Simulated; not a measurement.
# Cs4In2Ag2Cl11, r2SCAN: a self-consistent calculation at fixed positions

Program: an electronic-structure code (development build), plane waves with its own PAW datasets. The cell is a crystal's, with a point defect. It was generated, and needn't be a real material.

## Input

Lengths are in Å, energies in eV and positions fractional. Keys for the starting density, mixing and convergence are left out.

```yaml
crystal:
  lattice:
    - [-5.69674, 10.79035, 5.608533]
    - [5.352169, 0.030862, 5.202238]
    - [5.387446, 5.242735, -0.004415]
  atoms:
    - { symbol: Cs, position: [0.123981, 0.377556, 0.248546] }
    - { symbol: Cs, position: [0.625504, 0.884919, 0.243679] }
    - { symbol: Cs, position: [0.382918, 0.128964, 0.741565] }
    - { symbol: Cs, position: [0.872381, 0.621494, 0.763558] }
    - { symbol: In, position: [0.004922, 0.005663, 0.006742] }
    - { symbol: In, position: [0.503666, 0.50169, 0.995454] }
    - { symbol: Ag, position: [0.249571, 0.749066, 0.492355] }
    - { symbol: Ag, position: [0.746494, 0.253566, 0.498045] }
    - { symbol: Cl, position: [0.371267, 0.62534, 0.248392] }
    - { symbol: Cl, position: [0.883507, 0.12073, 0.250539] }
    - { symbol: Cl, position: [0.124101, 0.872067, 0.242493] }
    - { symbol: Cl, position: [0.619047, 0.381088, 0.246111] }
    - { symbol: Cl, position: [0.11829, 0.887939, 0.753613] }
    - { symbol: Cl, position: [0.628446, 0.382248, 0.743982] }
    - { symbol: Cl, position: [0.378587, 0.622378, 0.765315] }
    - { symbol: Cl, position: [0.887113, 0.132675, 0.767856] }
    - { symbol: Cl, position: [0.127334, 0.355846, 0.767925] }
    - { symbol: Cl, position: [0.615687, 0.85608, 0.767828] }
    - { symbol: Cl, position: [0.382637, 0.127835, 0.233396] }
kpoints:
  mp_grid: { grid: [2, 3, 3], shift: [0.0, 0.0, 0.5] }
magnetization:
  spin_polarized: false
scf:
  occupations: { method: fermi_dirac }
  lower_state_search: "off"
hamiltonian:
  pseudopotentials: { kind: paw }
  xc: r2scan
basis:
  ecutwfc: 500
```

## Result

- Free energy: -61124.0416 eV per cell, -3217.0548 eV per atom (its zero depends on the PAW datasets)
- Energy extrapolated to zero smearing: -61124.0088 eV per cell
- Valence electrons: 177
- k-points at the start of the run: 10
- Spin: not polarised

Electrons near each atom are the smooth valence density's integral over a sphere (radii in Å: Cs 1.40, In 1.40, Ag 1.40, Cl 1.28). The spheres may overlap, only waves up to 11 Å⁻¹ are summed, and the values aren't ionic charges.

| Atom | Electrons |
|---|---|
| Cs 1 | 6.67 |
| Cs 2 | 6.67 |
| Cs 3 | 6.67 |
| Cs 4 | 6.67 |
| In 5 | 11.34 |
| In 6 | 11.24 |
| Ag 7 | 17.85 |
| Ag 8 | 17.82 |
| Cl 9 | 6.20 |
| Cl 10 | 6.20 |
| Cl 11 | 6.23 |
| Cl 12 | 6.23 |
| Cl 13 | 6.20 |
| Cl 14 | 6.21 |
| Cl 15 | 6.21 |
| Cl 16 | 6.21 |
| Cl 17 | 6.24 |
| Cl 18 | 6.24 |
| Cl 19 | 6.21 |

Long-wave Fourier components of the smooth valence density, as its integral over the cell times exp(-iG·r), in electrons:

| h k l | d, Å | Re | Im |
|---|---|---|---|
| 1 0 0 | 12.789 | -5.31 | -5.18 |
| 0 1 1 | 6.453 | -2.19 | -5.07 |
| 2 0 0 | 6.394 | -8.12 | -8.26 |
| 1 0 1 | 6.332 | -4.41 | 3.21 |
| 0 1 0 | 6.297 | 3.59 | -5.23 |
| 0 0 1 | 6.131 | -7.90 | 4.80 |
| 1 1 1 | 6.130 | -9.09 | -8.64 |
| 1 -1 0 | 6.078 | -9.79 | 5.28 |
| 1 -1 -1 | 5.452 | 46.6 | -0.71 |
| 2 0 1 | 5.307 | 46.6 | 1.48 |
| 1 1 0 | 5.300 | 58.2 | -2.70 |
| 1 0 -1 | 4.969 | 5.42 | -3.29 |
| 2 -1 0 | 4.929 | -0.37 | 4.64 |
| 2 1 1 | 4.913 | 3.13 | -4.16 |

This state isn't known to be the ground state.
